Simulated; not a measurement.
# H4Hf2ZnAgF3, r2SCAN: a self-consistent calculation at fixed positions

Program: an electronic-structure code (development build), plane waves with its own PAW datasets. The cell is a stack of two films. It was generated, and needn't be a real material.

## Input

Lengths are in Å, energies in eV and positions fractional. Keys for the starting density, mixing and convergence are left out.

```yaml
crystal:
  lattice:
    - [3.639953, -0.002165, 0.00492]
    - [-0.197469, -3.614224, -0.031799]
    - [0.012588, 0.080929, 9.388117]
  atoms:
    - { symbol: H, position: [0.512553, 0.474289, 0.056165] }
    - { symbol: H, position: [0.004108, 0.970901, 0.278711] }
    - { symbol: H, position: [0.998637, 0.985049, 0.052575] }
    - { symbol: H, position: [0.499443, 0.487104, 0.27928] }
    - { symbol: Hf, position: [0.994296, 0.472755, 0.166955] }
    - { symbol: Hf, position: [0.506869, 0.983858, 0.396261] }
    - { symbol: Zn, position: [0.934914, 0.668161, 0.609347] }
    - { symbol: Ag, position: [0.422782, 0.161267, 0.861757] }
    - { symbol: F, position: [0.918161, 0.169157, 0.613423] }
    - { symbol: F, position: [0.432433, 0.667684, 0.608524] }
    - { symbol: F, position: [0.930818, 0.657475, 0.862644] }
kpoints:
  mp_grid: { grid: [5, 5, 2], shift: [0.5, 0.5, 0.5] }
magnetization:
  spin_polarized: false
scf:
  occupations: { method: fermi_dirac }
  lower_state_search: "off"
hamiltonian:
  pseudopotentials: { kind: paw }
  xc: r2scan
basis:
  ecutwfc: 500
```

## Result

- Free energy: -44888.7804 eV per cell, -4080.7982 eV per atom (its zero depends on the PAW datasets)
- Energy extrapolated to zero smearing: -44888.7194 eV per cell
- Valence electrons: 108
- k-points at the start of the run: 25
- Spin: not polarised

Electrons near each atom are the smooth valence density's integral over a sphere (radii in Å: H 0.66, Hf 1.40, Zn 1.40, Ag 1.40, F 0.96). The spheres may overlap, only waves up to 11 Å⁻¹ are summed, and the values aren't ionic charges.

| Atom | Electrons |
|---|---|
| H 1 | 0.68 |
| H 2 | 0.71 |
| H 3 | 0.66 |
| H 4 | 0.71 |
| Hf 5 | 23.84 |
| Hf 6 | 23.87 |
| Zn 7 | 12.83 |
| Ag 8 | 17.78 |
| F 9 | 6.85 |
| F 10 | 6.86 |
| F 11 | 6.67 |

Long-wave Fourier components of the smooth valence density, as its integral over the cell times exp(-iG·r), in electrons:

| h k l | d, Å | Re | Im |
|---|---|---|---|
| 0 0 1 | 9.387 | -8.88 | -3.95 |
| 0 0 2 | 4.694 | -4.93 | 1.43 |
| 1 0 0 | 3.635 | 1.08 | 1.64 |
| 0 1 0 | 3.614 | -0.08 | -0.33 |
| 0 1 -1 | 3.392 | -16.5 | -18.7 |
| 1 0 1 | 3.391 | 14.9 | -10.8 |
| 1 0 -1 | 3.387 | 11.9 | -0.97 |
| 0 1 1 | 3.353 | -18.7 | -8.66 |
| 0 0 3 | 3.129 | -16.0 | 10.3 |
| 0 1 -2 | 2.888 | 2.64 | -33.4 |
| 1 0 2 | 2.876 | -3.68 | -42.6 |
| 1 0 -2 | 2.871 | -17.5 | 44.9 |
| 0 1 2 | 2.840 | 19.6 | 42.1 |
| 1 -1 0 | 2.635 | -30.7 | -10.1 |

This state isn't known to be the ground state.
